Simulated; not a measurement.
# Mn4Si4, revPBE with spin-orbit coupling: a self-consistent calculation at fixed positions

Program: an electronic-structure code (development build), plane waves with its own PAW datasets. The cell matches entry 2300620 of the Crystallography Open Database, at 1.045 times its volume per atom.

## Input

Lengths are in Å, energies in eV and positions fractional. Keys for the starting density, mixing and convergence are left out.

```yaml
crystal:
  lattice:
    - [4.63356592, 0.0, 0.0]
    - [0.0, 4.63356592, 0.0]
    - [0.0, 0.0, 4.63356592]
  atoms:
    - { symbol: Mn, position: [0.13688, 0.13688, 0.13688], spin: 4.5, spin_axis: [1.0, 0.0, 0.0] }
    - { symbol: Mn, position: [0.36312, 0.86312, 0.63688], spin: 4.5, spin_axis: [1.0, 0.0, 0.0] }
    - { symbol: Mn, position: [0.63688, 0.36312, 0.86312], spin: 4.5, spin_axis: [1.0, 0.0, 0.0] }
    - { symbol: Mn, position: [0.86312, 0.63688, 0.36312], spin: 4.5, spin_axis: [1.0, 0.0, 0.0] }
    - { symbol: Si, position: [0.84555, 0.84555, 0.84555] }
    - { symbol: Si, position: [0.65445, 0.15445, 0.34555] }
    - { symbol: Si, position: [0.34555, 0.65445, 0.15445] }
    - { symbol: Si, position: [0.15445, 0.34555, 0.65445] }
kpoints:
  mp_grid: { grid: [4, 4, 4], shift: [0.5, 0.5, 0.5] }
magnetization:
  noncollinear: true
  spin_orbit: true
scf:
  occupations: { method: fermi_dirac }
hamiltonian:
  pseudopotentials: { kind: paw_fr }
  xc: revpbe
basis:
  ecutwfc: 420
```

## Result

- Free energy: -18164.6715 eV per cell, -2270.5839 eV per atom (its zero depends on the PAW datasets)
- Energy extrapolated to zero smearing: -18164.5625 eV per cell
- Valence electrons: 76
- k-points at the start of the run: 16
- Spin: spinor wavefunctions
- Total spin moment of the cell: about (4.4, 0.0, 0.0) μB

Electrons near each atom are the smooth valence density's integral over a sphere (radii in Å: Mn 1.40, Si 1.40). The spheres may overlap, only waves up to 11 Å⁻¹ are summed, and the values aren't ionic charges. The spin moments are the program's own, under a smooth weight round each atom that overlaps its neighbours', so an atom can show some of a neighbour's spin and they needn't add up to the total.

| Atom | Electrons | Spin moment (x, y, z), μB |
|---|---|---|
| Mn 1 | 14.96 | 1.12, 0.01, 0.00 |
| Mn 2 | 14.96 | 1.12, 0.01, 0.00 |
| Mn 3 | 14.96 | 1.12, -0.01, 0.00 |
| Mn 4 | 14.96 | 1.12, -0.01, 0.00 |
| Si 5 | 3.74 | -0.03, 0.00, 0.00 |
| Si 6 | 3.74 | -0.03, 0.00, 0.00 |
| Si 7 | 3.74 | -0.03, 0.00, 0.00 |
| Si 8 | 3.74 | -0.03, 0.00, 0.00 |

Long-wave Fourier components of the smooth valence density, as its integral over the cell times exp(-iG·r), in electrons:

| h k l | d, Å | Re | Im |
|---|---|---|---|
| 0 1 1 | 3.276 | 0.00 | -19.3 |
| 0 1 -1 | 3.276 | 0.00 | -19.3 |
| 1 0 1 | 3.276 | 0.00 | -19.3 |
| 1 0 -1 | 3.276 | 0.00 | 19.3 |
| 1 1 0 | 3.276 | 0.00 | -19.3 |
| 1 -1 0 | 3.276 | 0.00 | -19.3 |
| 1 1 1 | 2.675 | 11.3 | 15.1 |
| 1 1 -1 | 2.675 | 11.3 | -15.1 |
| 1 -1 1 | 2.675 | 11.3 | -15.1 |
| 1 -1 -1 | 2.675 | 11.3 | 15.1 |
| 0 0 2 | 2.317 | -5.49 | 0.00 |
| 0 2 0 | 2.317 | -5.49 | 0.00 |
| 2 0 0 | 2.317 | -5.49 | 0.00 |
| 0 1 2 | 2.072 | 0.00 | -19.7 |

This state isn't known to be the ground state.
